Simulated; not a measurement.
# Ni4Sb4Mn4, PBE: a self-consistent calculation at fixed positions

Program: an electronic-structure code (development build), plane waves with its own PAW datasets. The cell is a slab in vacuum. It was generated, and needn't be a real material.

## Input

Lengths are in Å, energies in eV and positions fractional. Keys for the starting density, mixing and convergence are left out.

```yaml
crystal:
  lattice:
    - [4.127514, 0.0, 0.0]
    - [-2.258705, -6.849076, 0.0]
    - [0.0, 0.0, 17.746558]
  atoms:
    - { symbol: Ni, position: [0.423842, 0.697926, 0.027084] }
    - { symbol: Ni, position: [0.085778, 0.060407, 0.149433] }
    - { symbol: Ni, position: [0.913483, 0.633746, 0.224044] }
    - { symbol: Ni, position: [0.613955, 0.008198, 0.326022] }
    - { symbol: Sb, position: [0.792193, 0.453955, 0.079333] }
    - { symbol: Sb, position: [0.542191, 0.858872, 0.201161] }
    - { symbol: Sb, position: [0.21087, 0.287561, 0.28576] }
    - { symbol: Sb, position: [0.896716, 0.712799, 0.378595] }
    - { symbol: Mn, position: [0.203341, 0.323563, 0.004882] }
    - { symbol: Mn, position: [0.941821, 0.768966, 0.115774] }
    - { symbol: Mn, position: [0.672286, 0.214302, 0.219654] }
    - { symbol: Mn, position: [0.452729, 0.678749, 0.308199] }
kpoints:
  mp_grid: { grid: [5, 3, 1], shift: [0.5, 0.5, 0.0] }
magnetization:
  spin_polarized: false
scf:
  occupations: { method: fermi_dirac }
  lower_state_search: "off"
hamiltonian:
  pseudopotentials: { kind: paw }
  xc: pbe
basis:
  ecutwfc: 420
```

## Result

- Free energy: -64878.8907 eV per cell, -5406.5742 eV per atom (its zero depends on the PAW datasets)
- Energy extrapolated to zero smearing: -64878.4280 eV per cell
- Valence electrons: 192
- k-points at the start of the run: 8
- Spin: not polarised

Electrons near each atom are the smooth valence density's integral over a sphere (radii in Å: Ni 1.38, Sb 1.40, Mn 1.40). The spheres may overlap, only waves up to 11 Å⁻¹ are summed, and the values aren't ionic charges.

| Atom | Electrons |
|---|---|
| Ni 1 | 17.23 |
| Ni 2 | 17.78 |
| Ni 3 | 17.84 |
| Ni 4 | 17.67 |
| Sb 5 | 13.33 |
| Sb 6 | 13.68 |
| Sb 7 | 13.25 |
| Sb 8 | 13.30 |
| Mn 9 | 14.13 |
| Mn 10 | 15.35 |
| Mn 11 | 14.85 |
| Mn 12 | 15.33 |

Long-wave Fourier components of the smooth valence density, as its integral over the cell times exp(-iG·r), in electrons:

| h k l | d, Å | Re | Im |
|---|---|---|---|
| 0 0 1 | 17.747 | 49.6 | -135 |
| 0 0 2 | 8.873 | -39.1 | -24.4 |
| 0 1 0 | 6.849 | -2.12 | 28.5 |
| 0 1 1 | 6.390 | 7.10 | -11.8 |
| 0 1 -1 | 6.390 | -34.0 | 9.55 |
| 0 0 3 | 5.915 | 24.9 | 4.00 |
| 0 1 2 | 5.422 | -24.1 | -0.84 |
| 0 1 -2 | 5.422 | -22.4 | 0.55 |
| 0 1 3 | 4.477 | -2.77 | 8.90 |
| 0 1 -3 | 4.477 | -38.5 | -1.58 |
| 0 0 4 | 4.437 | 12.1 | -22.2 |
| 1 -1 0 | 3.982 | 6.27 | 9.21 |
| 1 0 0 | 3.920 | 2.14 | 12.3 |
| 1 -1 1 | 3.885 | 8.57 | 4.77 |

This state isn't known to be the ground state.
